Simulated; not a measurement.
# Rh8Sn4V4, a composed functional: a self-consistent calculation at fixed positions

Program: an electronic-structure code (development build), plane waves with its own PAW datasets. The cell is strained, with displaced atoms. It was generated, and needn't be a real material.

## Input

Lengths are in Å, energies in eV and positions fractional. Keys for the starting density, mixing and convergence are left out.

```yaml
crystal:
  lattice:
    - [5.986514, -0.014701, 0.085453]
    - [-0.014701, 5.483102, 0.061198]
    - [0.108449, 0.077666, 6.96666]
  atoms:
    - { symbol: Rh, position: [0.024866, 0.519836, 0.995044] }
    - { symbol: Rh, position: [0.009359, 0.506081, 0.533371] }
    - { symbol: Rh, position: [0.497543, 0.970113, 0.018298] }
    - { symbol: Rh, position: [0.520203, 0.97294, 0.517985] }
    - { symbol: Sn, position: [0.221926, 0.224921, 0.253916] }
    - { symbol: Sn, position: [0.224391, 0.735605, 0.773237] }
    - { symbol: Sn, position: [0.744891, 0.739638, 0.231742] }
    - { symbol: Sn, position: [0.705641, 0.226292, 0.79116] }
    - { symbol: V, position: [0.237418, 0.235667, 0.773415] }
    - { symbol: V, position: [0.217394, 0.755099, 0.257861] }
    - { symbol: V, position: [0.754175, 0.752144, 0.749296] }
    - { symbol: V, position: [0.741777, 0.312122, 0.274619] }
    - { symbol: Rh, position: [0.005201, 0.98326, 0.969191] }
    - { symbol: Rh, position: [0.497353, 0.501573, 0.521106] }
    - { symbol: Rh, position: [0.497463, 0.481959, 0.016227] }
    - { symbol: Rh, position: [0.009489, 0.007597, 0.496337] }
kpoints:
  mp_grid: { grid: [3, 4, 3], shift: [0.5, 0.5, 0.0] }
magnetization:
  spin_polarized: false
scf:
  occupations: { method: gaussian, width: 0.0697 }
  lower_state_search: "off"
hamiltonian:
  pseudopotentials: { kind: paw }
  xc: { exchange: rpw86, correlation: lda }
basis:
  ecutwfc: 420
```

## Result

- Free energy: -88324.6568 eV per cell, -5520.2911 eV per atom (its zero depends on the PAW datasets)
- Energy extrapolated to zero smearing: -88324.6329 eV per cell
- Valence electrons: 244
- k-points at the start of the run: 18
- Spin: not polarised

Electrons near each atom are the smooth valence density's integral over a sphere (radii in Å: Rh 1.40, Sn 1.40, V 1.40). The spheres may overlap, only waves up to 11 Å⁻¹ are summed, and the values aren't ionic charges.

| Atom | Electrons |
|---|---|
| Rh 1 | 16.93 |
| Rh 2 | 16.61 |
| Rh 3 | 16.79 |
| Rh 4 | 16.53 |
| Sn 5 | 12.77 |
| Sn 6 | 13.18 |
| Sn 7 | 12.88 |
| Sn 8 | 12.87 |
| V 9 | 12.57 |
| V 10 | 12.49 |
| V 11 | 12.58 |
| V 12 | 12.48 |
| Rh 13 | 16.93 |
| Rh 14 | 16.55 |
| Rh 15 | 16.75 |
| Rh 16 | 16.65 |

Long-wave Fourier components of the smooth valence density, as its integral over the cell times exp(-iG·r), in electrons:

| h k l | d, Å | Re | Im |
|---|---|---|---|
| 0 0 1 | 6.963 | 5.46 | 6.33 |
| 1 0 0 | 5.984 | 3.14 | -3.29 |
| 0 1 0 | 5.482 | -1.36 | 8.04 |
| 1 0 1 | 4.607 | -0.13 | -0.98 |
| 1 0 -1 | 4.473 | -1.38 | -5.05 |
| 0 1 1 | 4.355 | 0.22 | 4.38 |
| 0 1 -1 | 4.261 | 0.44 | -1.29 |
| 1 -1 0 | 4.054 | 1.93 | -5.21 |
| 1 1 0 | 4.031 | -0.59 | 2.53 |
| 1 1 1 | 3.545 | -11.3 | 3.75 |
| 1 -1 1 | 3.509 | -5.11 | -5.10 |
| 1 -1 -1 | 3.498 | 3.57 | -3.00 |
| 0 0 2 | 3.482 | 21.8 | 1.86 |
| 1 1 -1 | 3.434 | 10.3 | 7.15 |

This state isn't known to be the ground state.
